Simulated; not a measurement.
# Sn2Rh2S, r2SCANh: a self-consistent calculation at fixed positions

Program: an electronic-structure code (development build), plane waves with its own PAW datasets. The cell is a crystal's, with a point defect. It was generated, and needn't be a real material.

## Input

Lengths are in Å, energies in eV and positions fractional. Keys for the starting density, mixing and convergence are left out.

```yaml
crystal:
  lattice:
    - [2.109778, 3.829662, -0.042324]
    - [-2.127958, 3.840159, -0.005533]
    - [-0.051359, -0.038571, 5.92739]
  atoms:
    - { symbol: Sn, position: [0.340574, 0.333065, 0.250142] }
    - { symbol: Sn, position: [0.656887, 0.670632, 0.743864] }
    - { symbol: Rh, position: [0.004305, 0.994762, 0.001235] }
    - { symbol: Rh, position: [0.0124, 0.995885, 0.496806] }
    - { symbol: S, position: [0.296875, 0.392122, 0.64854] }
kpoints:
  mp_grid: { grid: [3, 3, 2], shift: [0, 0, 0] }
magnetization:
  spin_polarized: false
scf:
  occupations: { method: fermi_dirac, width: 0.0866 }
hamiltonian:
  pseudopotentials: { kind: paw }
  xc: r2scanh
basis:
  ecutwfc: 500
```

## Result

The hybrid ran on the mesh above. Its free energy and density were then corrected to a 5×5×3 mesh, by adding the change that an r2SCAN run showed between the two meshes.

- Free energy: -25810.9970 eV per cell, -5162.1994 eV per atom (its zero depends on the PAW datasets)
- Valence electrons: 68
- k-points at the start of the run: 10
- Spin: not polarised

Electrons near each atom are the smooth valence density's integral over a sphere (radii in Å: Sn 1.40, Rh 1.40, S 1.32). The spheres may overlap, only waves up to 11 Å⁻¹ are summed, and the values aren't ionic charges.

| Atom | Electrons |
|---|---|
| Sn 1 | 12.24 |
| Sn 2 | 12.32 |
| Rh 3 | 16.13 |
| Rh 4 | 16.34 |
| S 5 | 5.63 |

Long-wave Fourier components of the smooth valence density, as its integral over the cell times exp(-iG·r), in electrons:

| h k l | d, Å | Re | Im |
|---|---|---|---|
| 0 0 1 | 5.926 | -3.25 | 3.35 |
| 1 1 0 | 3.835 | 15.1 | 2.74 |
| 0 1 0 | 3.717 | 13.1 | -1.31 |
| 1 0 0 | 3.701 | 13.6 | -4.70 |
| 1 1 -1 | 3.238 | -12.3 | 0.59 |
| 1 1 1 | 3.201 | 13.8 | -1.90 |
| 1 0 -1 | 3.170 | 12.7 | 3.04 |
| 0 1 1 | 3.162 | -11.9 | -1.08 |
| 0 1 -1 | 3.136 | 14.6 | 2.71 |
| 1 0 1 | 3.109 | -11.2 | 0.83 |
| 0 0 2 | 2.963 | 4.47 | -2.80 |
| 1 1 -2 | 2.359 | 22.0 | -1.73 |
| 1 0 -2 | 2.338 | 24.5 | -1.28 |
| 1 1 2 | 2.330 | 23.4 | 0.14 |

This state isn't known to be the ground state.
